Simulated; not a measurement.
# Tb4Se3N2, PBE: a self-consistent calculation at fixed positions

Program: an electronic-structure code (development build), plane waves with its own PAW datasets. The cell is strained, with displaced atoms. It was generated, and needn't be a real material.

## Input

Lengths are in Å, energies in eV and positions fractional. Keys for the starting density, mixing and convergence are left out.

```yaml
crystal:
  lattice:
    - [0.011128, 3.855159, -0.01815]
    - [6.576496, -1.908762, 0.043241]
    - [-0.002237, 1.963944, -7.816752]
  atoms:
    - { symbol: Tb, position: [0.099786, 0.877749, 0.629535] }
    - { symbol: Tb, position: [0.924069, 0.116912, 0.357883] }
    - { symbol: Se, position: [0.996605, 0.012422, 0.004621] }
    - { symbol: "N", position: [0.304361, 0.941219, 0.358187] }
    - { symbol: "N", position: [0.701596, 0.028544, 0.644234] }
    - { symbol: Se, position: [0.451233, 0.555032, 0.752353] }
    - { symbol: Se, position: [0.609056, 0.461954, 0.194803] }
    - { symbol: Tb, position: [0.277663, 0.734191, 0.137729] }
    - { symbol: Tb, position: [0.687915, 0.253416, 0.85083] }
kpoints:
  mp_grid: { grid: [5, 3, 3], shift: [0.5, 0.0, 0.5] }
magnetization:
  spin_polarized: true
scf:
  occupations: { method: cold, width: 0.0424 }
hamiltonian:
  pseudopotentials: { kind: paw }
  xc: pbe
basis:
  ecutwfc: 420
```

## Result

- Free energy: -56964.9405 eV per cell, -6329.4378 eV per atom (its zero depends on the PAW datasets)
- Energy extrapolated to zero smearing: -56964.9410 eV per cell
- Valence electrons: 134
- k-points at the start of the run: 23
- Spin: collinear
- Total spin moment of the cell: about -0.1 μB

Electrons near each atom are the smooth valence density's integral over a sphere (radii in Å: Tb 1.40, Se 1.40, N 1.02). The spheres may overlap, only waves up to 11 Å⁻¹ are summed, and the values aren't ionic charges. The spin moments are the program's own, from other spheres that don't overlap.

| Atom | Electrons | Spin moment, μB |
|---|---|---|
| Tb 1 | 17.14 | -5.77 |
| Tb 2 | 16.96 | 5.74 |
| Se 3 | 15.29 | 0.00 |
| N 4 | 4.99 | 0.00 |
| N 5 | 5.00 | -0.01 |
| Se 6 | 15.12 | -0.01 |
| Se 7 | 15.21 | 0.00 |
| Tb 8 | 16.94 | -5.70 |
| Tb 9 | 16.91 | 5.71 |

Long-wave Fourier components of the smooth valence density, as its integral over the cell times exp(-iG·r), in electrons:

| h k l | d, Å | Re | Im |
|---|---|---|---|
| 0 0 1 | 7.807 | 13.1 | 0.41 |
| 0 1 0 | 6.582 | 18.0 | 1.60 |
| 0 1 -1 | 5.048 | -14.8 | -2.23 |
| 0 1 1 | 5.017 | -10.0 | -3.26 |
| 0 0 2 | 3.904 | -21.7 | -9.22 |
| 1 0 1 | 3.611 | -13.0 | -3.49 |
| 1 -1 1 | 3.603 | 1.89 | -0.92 |
| 1 0 0 | 3.599 | 3.43 | 1.91 |
| 1 -1 0 | 3.586 | 7.01 | -2.97 |
| 0 1 -2 | 3.367 | -9.51 | -7.02 |
| 0 1 2 | 3.348 | 64.5 | 7.34 |
| 0 2 0 | 3.291 | 14.5 | -4.53 |
| 0 2 -1 | 3.039 | 0.31 | -0.98 |
| 1 0 2 | 3.029 | 5.00 | -1.28 |

This state isn't known to be the ground state. An open f shell has many self-consistent states, and a run often ends in a higher one.
